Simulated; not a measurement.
# Sr4Zr4O12P, a composed functional: a self-consistent calculation at fixed positions

Program: an electronic-structure code (development build), plane waves with its own PAW datasets. The cell is a crystal's, with a point defect. It was generated, and needn't be a real material.

## Input

Lengths are in Å, energies in eV and positions fractional. Keys for the starting density, mixing and convergence are left out.

```yaml
crystal:
  lattice:
    - [4.19277, -0.094755, -4.269399]
    - [-0.169796, 8.444684, 0.019715]
    - [4.243792, -0.07504, 4.320421]
  atoms:
    - { symbol: Sr, position: [0.000331, 0.995385, 0.008444] }
    - { symbol: Sr, position: [0.99074, 0.502341, 0.010442] }
    - { symbol: Sr, position: [0.499864, 0.000373, 0.491408] }
    - { symbol: Sr, position: [0.505822, 0.500944, 0.503986] }
    - { symbol: Zr, position: [0.014773, 0.25374, 0.495193] }
    - { symbol: Zr, position: [0.001661, 0.748789, 0.489729] }
    - { symbol: Zr, position: [0.498955, 0.245937, 0.99119] }
    - { symbol: Zr, position: [0.495644, 0.751654, 0.005364] }
    - { symbol: O, position: [0.255575, 0.99236, 0.751624] }
    - { symbol: O, position: [0.237346, 0.499847, 0.750817] }
    - { symbol: O, position: [0.748444, 0.012969, 0.237073] }
    - { symbol: O, position: [0.74535, 0.500821, 0.247205] }
    - { symbol: O, position: [0.238689, 0.987602, 0.246036] }
    - { symbol: O, position: [0.24541, 0.497496, 0.25013] }
    - { symbol: O, position: [0.746348, 0.000567, 0.757747] }
    - { symbol: O, position: [0.752249, 0.508255, 0.743941] }
    - { symbol: O, position: [0.988843, 0.251825, 0.012893] }
    - { symbol: O, position: [0.997578, 0.758121, 0.993712] }
    - { symbol: O, position: [0.468144, 0.250867, 0.499744] }
    - { symbol: O, position: [0.498814, 0.739692, 0.502985] }
    - { symbol: P, position: [0.74997, 0.679501, 0.767497] }
kpoints:
  mp_grid: { grid: [3, 2, 3], shift: [0.5, 0.5, 0.5] }
magnetization:
  spin_polarized: false
scf:
  occupations: { method: fermi_dirac, width: 0.0165 }
  lower_state_search: "off"
hamiltonian:
  pseudopotentials: { kind: paw }
  xc:
    exchange: { pbe: { weight: 1.0, kappa: 1.022, mu: 0.2341 } }
    correlation: lda
basis:
  ecutwfc: 420
```

## Result

- Free energy: -39044.0828 eV per cell, -1859.2420 eV per atom (its zero depends on the PAW datasets)
- Energy extrapolated to zero smearing: -39044.0720 eV per cell
- Valence electrons: 165
- k-points at the start of the run: 9
- Spin: not polarised

Electrons near each atom are the smooth valence density's integral over a sphere (radii in Å: Sr 1.40, Zr 1.40, O 0.95, P 1.39). The spheres may overlap, only waves up to 11 Å⁻¹ are summed, and the values aren't ionic charges.

| Atom | Electrons |
|---|---|
| Sr 1 | 9.19 |
| Sr 2 | 9.11 |
| Sr 3 | 8.89 |
| Sr 4 | 9.17 |
| Zr 5 | 9.41 |
| Zr 6 | 9.71 |
| Zr 7 | 9.40 |
| Zr 8 | 9.86 |
| O 9 | 5.60 |
| O 10 | 5.61 |
| O 11 | 5.64 |
| O 12 | 5.66 |
| O 13 | 5.66 |
| O 14 | 5.65 |
| O 15 | 5.60 |
| O 16 | 6.13 |
| O 17 | 5.62 |
| O 18 | 5.72 |
| O 19 | 5.64 |
| O 20 | 5.68 |
| P 21 | 7.14 |

Long-wave Fourier components of the smooth valence density, as the integral over the cell of the density times exp(-iG·r), in electrons:

| h k l | d, Å | Re | Im |
|---|---|---|---|
| 0 1 0 | 8.440 | -1.97 | 4.84 |
| 0 0 1 | 6.054 | 1.26 | 1.72 |
| 1 0 0 | 5.981 | 0.56 | 2.44 |
| 0 1 -1 | 4.979 | 5.53 | 2.33 |
| 1 -1 0 | 4.955 | 3.23 | -2.18 |
| 0 1 1 | 4.861 | -1.35 | -1.04 |
| 1 1 0 | 4.808 | -4.09 | -1.74 |
| 1 0 -1 | 4.295 | 19.6 | 5.02 |
| 0 2 0 | 4.220 | 14.6 | -2.18 |
| 1 0 1 | 4.215 | 13.7 | 1.04 |
| 1 -1 -1 | 3.835 | -3.95 | -2.52 |
| 1 -1 1 | 3.833 | -0.19 | 2.97 |
| 1 1 -1 | 3.820 | 1.55 | 4.11 |
| 1 1 1 | 3.712 | 1.77 | -3.27 |

This state isn't known to be the ground state.
